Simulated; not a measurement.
# Mg4Pt2Si, a composed functional: a self-consistent calculation at fixed positions

Program: an electronic-structure code (development build), plane waves with its own PAW datasets. The cell is a crystal's, with a point defect. It was generated, and needn't be a real material.

## Input

Lengths are in Å, energies in eV and positions fractional. Keys for the starting density, mixing and convergence are left out.

```yaml
crystal:
  lattice:
    - [2.158508, 3.803232, -0.004226]
    - [-2.172451, 3.811282, 0.009397]
    - [-0.027354, 0.005995, 8.703418]
  atoms:
    - { symbol: Mg, position: [0.327405, 0.332149, 0.586457] }
    - { symbol: Mg, position: [0.665489, 0.671607, 0.075537] }
    - { symbol: Mg, position: [0.303101, 0.308453, 0.929898] }
    - { symbol: Mg, position: [0.649788, 0.710711, 0.414383] }
    - { symbol: Pt, position: [0.340606, 0.338938, 0.275688] }
    - { symbol: Pt, position: [0.652272, 0.684932, 0.749395] }
    - { symbol: Si, position: [0.012919, 0.97742, 0.735662] }
kpoints:
  mp_grid: { grid: [5, 5, 2], shift: [0.0, 0.5, 0.5] }
magnetization:
  spin_polarized: false
scf:
  occupations: { method: fermi_dirac, width: 0.0487 }
  lower_state_search: "off"
hamiltonian:
  pseudopotentials: { kind: paw }
  xc: { exchange: pbe, correlation: lyp }
basis:
  ecutwfc: 420
```

## Result

- Free energy: -33355.9530 eV per cell, -4765.1361 eV per atom (its zero depends on the PAW datasets)
- Energy extrapolated to zero smearing: -33355.9480 eV per cell
- Valence electrons: 80
- k-points at the start of the run: 25
- Spin: not polarised

Electrons near each atom are the smooth valence density's integral over a sphere (radii in Å: Mg 1.40, Pt 1.40, Si 1.40). The spheres may overlap, only waves up to 11 Å⁻¹ are summed, and the values aren't ionic charges.

| Atom | Electrons |
|---|---|
| Mg 1 | 9.13 |
| Mg 2 | 8.93 |
| Mg 3 | 9.03 |
| Mg 4 | 9.00 |
| Pt 5 | 16.87 |
| Pt 6 | 17.14 |
| Si 7 | 3.41 |

Long-wave Fourier components of the smooth valence density, as its integral over the cell times exp(-iG·r), in electrons:

| h k l | d, Å | Re | Im |
|---|---|---|---|
| 0 0 1 | 8.703 | -2.37 | 3.31 |
| 0 0 2 | 4.352 | -11.9 | 3.64 |
| 1 1 0 | 3.807 | -29.9 | -0.19 |
| 0 1 0 | 3.771 | -22.5 | 1.45 |
| 1 0 0 | 3.759 | -27.4 | -1.80 |
| 1 1 1 | 3.490 | 9.82 | -3.58 |
| 1 1 -1 | 3.486 | -10.5 | -3.60 |
| 0 1 1 | 3.468 | -8.58 | 3.04 |
| 1 0 -1 | 3.457 | 9.71 | -0.61 |
| 0 1 -1 | 3.452 | 8.69 | -1.97 |
| 1 0 1 | 3.445 | -5.34 | 3.53 |
| 0 0 3 | 2.901 | 8.76 | -2.34 |
| 1 1 2 | 2.867 | -2.09 | -3.76 |
| 1 1 -2 | 2.864 | 0.74 | 2.89 |

This state isn't known to be the ground state.
